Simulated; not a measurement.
# Sc2F6, PBE: a self-consistent calculation at fixed positions

Program: an electronic-structure code (development build), plane waves with its own PAW datasets. The cell is disordered. It was generated, and needn't be a real material.

## Input

Lengths are in Å, energies in eV and positions fractional. Keys for the starting density, mixing and convergence are left out.

```yaml
crystal:
  lattice:
    - [5.027304, 0.386094, 0.88942]
    - [-0.520153, 4.635958, 1.092162]
    - [0.215895, 0.169196, 5.174492]
  atoms:
    - { symbol: Sc, position: [0.588781, 0.853805, 0.392772] }
    - { symbol: Sc, position: [0.160108, 0.780221, 0.977822] }
    - { symbol: F, position: [0.699578, 0.419468, 0.159197] }
    - { symbol: F, position: [0.012114, 0.096707, 0.534076] }
    - { symbol: F, position: [0.055144, 0.689626, 0.520707] }
    - { symbol: F, position: [0.160823, 0.33648, 0.70487] }
    - { symbol: F, position: [0.012929, 0.227591, 0.167564] }
    - { symbol: F, position: [0.386408, 0.286354, 0.089486] }
kpoints:
  mp_grid: { grid: [4, 4, 4], shift: [0.0, 0.5, 0.5] }
magnetization:
  spin_polarized: false
scf:
  occupations: { method: fermi_dirac }
  lower_state_search: "off"
hamiltonian:
  pseudopotentials: { kind: paw }
  xc: pbe
basis:
  ecutwfc: 420
```

## Result

- Free energy: -9113.1858 eV per cell, -1139.1482 eV per atom (its zero depends on the PAW datasets)
- Energy extrapolated to zero smearing: -9113.0546 eV per cell
- Valence electrons: 64
- k-points at the start of the run: 32
- Spin: not polarised

Electrons near each atom are the smooth valence density's integral over a sphere (radii in Å: Sc 1.40, F 0.96). The spheres may overlap, only waves up to 11 Å⁻¹ are summed, and the values aren't ionic charges.

| Atom | Electrons |
|---|---|
| Sc 1 | 9.06 |
| Sc 2 | 9.05 |
| F 3 | 6.59 |
| F 4 | 6.58 |
| F 5 | 6.61 |
| F 6 | 6.58 |
| F 7 | 6.61 |
| F 8 | 6.60 |

Long-wave Fourier components of the smooth valence density, as its integral over the cell times exp(-iG·r), in electrons:

| h k l | d, Å | Re | Im |
|---|---|---|---|
| 1 0 0 | 4.991 | 12.9 | -9.40 |
| 0 0 1 | 4.885 | -0.62 | -9.90 |
| 0 1 0 | 4.627 | -0.10 | -4.42 |
| 1 0 1 | 3.960 | 5.49 | 2.57 |
| 0 1 1 | 3.903 | -10.7 | -8.09 |
| 1 -1 0 | 3.485 | 3.08 | 2.44 |
| 1 1 0 | 3.308 | 0.35 | -2.39 |
| 1 1 1 | 3.296 | 1.53 | -0.65 |
| 1 0 -1 | 3.157 | -15.6 | -12.2 |
| 0 1 -1 | 2.994 | -3.70 | -6.94 |
| 1 -1 -1 | 2.892 | 0.18 | -11.7 |
| 1 -1 1 | 2.785 | -3.66 | -11.4 |
| 2 0 0 | 2.496 | 7.99 | -16.4 |
| 2 0 1 | 2.455 | -9.10 | 2.45 |

This state isn't known to be the ground state.
